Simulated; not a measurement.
# Cl2H2Ca2, r2SCAN: a self-consistent calculation at fixed positions

Program: an electronic-structure code (development build), plane waves with its own PAW datasets. The cell is strained, with displaced atoms. It was generated, and needn't be a real material.

## Input

Lengths are in Å, energies in eV and positions fractional. Keys for the starting density, mixing and convergence are left out.

```yaml
crystal:
  lattice:
    - [3.805125, -0.054699, -0.064303]
    - [-0.054699, 3.815036, -0.054899]
    - [-0.114371, -0.097645, 6.770642]
  atoms:
    - { symbol: Cl, position: [0.213015, 0.200538, 0.638298] }
    - { symbol: Cl, position: [0.780066, 0.762386, 0.359084] }
    - { symbol: H, position: [0.796807, 0.227032, 0.018954] }
    - { symbol: H, position: [0.315444, 0.77336, 0.996058] }
    - { symbol: Ca, position: [0.31855, 0.238494, 0.164945] }
    - { symbol: Ca, position: [0.734614, 0.710244, 0.805743] }
kpoints:
  mp_grid: { grid: [5, 5, 3], shift: [0.0, 0.5, 0.0] }
magnetization:
  spin_polarized: false
scf:
  occupations: { method: fermi_dirac }
  lower_state_search: "off"
hamiltonian:
  pseudopotentials: { kind: paw }
  xc: r2scan
basis:
  ecutwfc: 500
```

## Result

- Free energy: -5852.1804 eV per cell, -975.3634 eV per atom (its zero depends on the PAW datasets)
- Energy extrapolated to zero smearing: -5852.1804 eV per cell
- Valence electrons: 36
- k-points at the start of the run: 38
- Spin: not polarised

Electrons near each atom are the smooth valence density's integral over a sphere (radii in Å: Cl 1.28, H 0.66, Ca 1.40). The spheres may overlap, only waves up to 11 Å⁻¹ are summed, and the values aren't ionic charges.

| Atom | Electrons |
|---|---|
| Cl 1 | 6.28 |
| Cl 2 | 6.28 |
| H 3 | 0.70 |
| H 4 | 0.71 |
| Ca 5 | 8.46 |
| Ca 6 | 8.40 |

Long-wave Fourier components of the smooth valence density, as its integral over the cell times exp(-iG·r), in electrons:

| h k l | d, Å | Re | Im |
|---|---|---|---|
| 0 0 1 | 6.766 | 1.41 | 0.48 |
| 0 1 0 | 3.813 | 0.88 | 0.03 |
| 1 0 0 | 3.802 | -1.61 | 0.67 |
| 0 0 2 | 3.383 | -7.40 | -1.61 |
| 1 0 -1 | 3.365 | 1.45 | -2.46 |
| 0 1 -1 | 3.364 | 3.71 | -0.06 |
| 0 1 1 | 3.280 | -5.73 | -2.21 |
| 1 0 1 | 3.267 | -6.77 | 1.03 |
| 1 -1 0 | 2.733 | 14.2 | -3.31 |
| 1 1 0 | 2.654 | -13.3 | -1.20 |
| 1 0 -2 | 2.572 | 13.1 | -2.94 |
| 0 1 -2 | 2.568 | 13.5 | 0.37 |
| 1 -1 -1 | 2.537 | 0.40 | -1.49 |
| 1 -1 1 | 2.531 | -2.26 | 0.26 |

This state isn't known to be the ground state.
